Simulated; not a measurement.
# F6AgSn, r2SCAN: a self-consistent calculation at fixed positions

Program: an electronic-structure code (development build), plane waves with its own PAW datasets. The cell is strained, with displaced atoms. It was generated, and needn't be a real material.

## Input

Lengths are in Å, energies in eV and positions fractional. Keys for the starting density, mixing and convergence are left out.

```yaml
crystal:
  lattice:
    - [5.253615, 0.00589, -0.146547]
    - [-2.547951, 4.720414, 0.107437]
    - [-0.072103, -2.778055, 4.92051]
  atoms:
    - { symbol: F, position: [0.21171, 0.856312, 0.759756] }
    - { symbol: F, position: [0.733043, 0.15639, 0.28512] }
    - { symbol: F, position: [0.582526, 0.436674, 0.763914] }
    - { symbol: F, position: [0.396355, 0.5098, 0.225317] }
    - { symbol: F, position: [0.824983, 0.125381, 0.737172] }
    - { symbol: F, position: [0.133399, 0.870267, 0.235107] }
    - { symbol: Ag, position: [0.974842, 0.993544, 0.981754] }
    - { symbol: Sn, position: [0.497514, 0.011689, 0.497909] }
kpoints:
  mp_grid: { grid: [4, 4, 4], shift: [0.0, 0.5, 0.5] }
magnetization:
  spin_polarized: false
scf:
  occupations: { method: fermi_dirac }
  lower_state_search: "off"
hamiltonian:
  pseudopotentials: { kind: paw }
  xc: r2scan
basis:
  ecutwfc: 500
```

## Result

- Free energy: -18499.2976 eV per cell, -2312.4122 eV per atom (its zero depends on the PAW datasets)
- Energy extrapolated to zero smearing: -18499.2200 eV per cell
- Valence electrons: 75
- k-points at the start of the run: 32
- Spin: not polarised

Electrons near each atom are the smooth valence density's integral over a sphere (radii in Å: F 0.96, Ag 1.40, Sn 1.40). The spheres may overlap, only waves up to 11 Å⁻¹ are summed, and the values aren't ionic charges.

| Atom | Electrons |
|---|---|
| F 1 | 6.70 |
| F 2 | 6.77 |
| F 3 | 6.74 |
| F 4 | 6.66 |
| F 5 | 6.84 |
| F 6 | 6.74 |
| Ag 7 | 17.97 |
| Sn 8 | 12.88 |

Long-wave Fourier components of the smooth valence density, as its integral over the cell times exp(-iG·r), in electrons:

| h k l | d, Å | Re | Im |
|---|---|---|---|
| 0 0 1 | 4.938 | 5.74 | 1.83 |
| 1 -1 0 | 4.434 | 1.77 | -2.37 |
| 1 0 0 | 4.431 | 2.24 | 2.60 |
| 0 1 -1 | 4.383 | 1.35 | 0.80 |
| 0 1 0 | 4.130 | 28.4 | -2.34 |
| 1 0 -1 | 3.904 | 27.9 | -2.55 |
| 1 -1 1 | 3.762 | 29.7 | 1.78 |
| 1 -1 -1 | 2.973 | 18.1 | -0.29 |
| 1 0 1 | 2.907 | 14.5 | 1.23 |
| 0 1 -2 | 2.800 | 14.0 | -2.67 |
| 1 1 -1 | 2.718 | 12.5 | -1.62 |
| 1 -2 1 | 2.670 | 2.18 | 4.47 |
| 2 -1 0 | 2.626 | 0.87 | -1.02 |
| 0 1 1 | 2.606 | 3.87 | 4.67 |

This state isn't known to be the ground state.
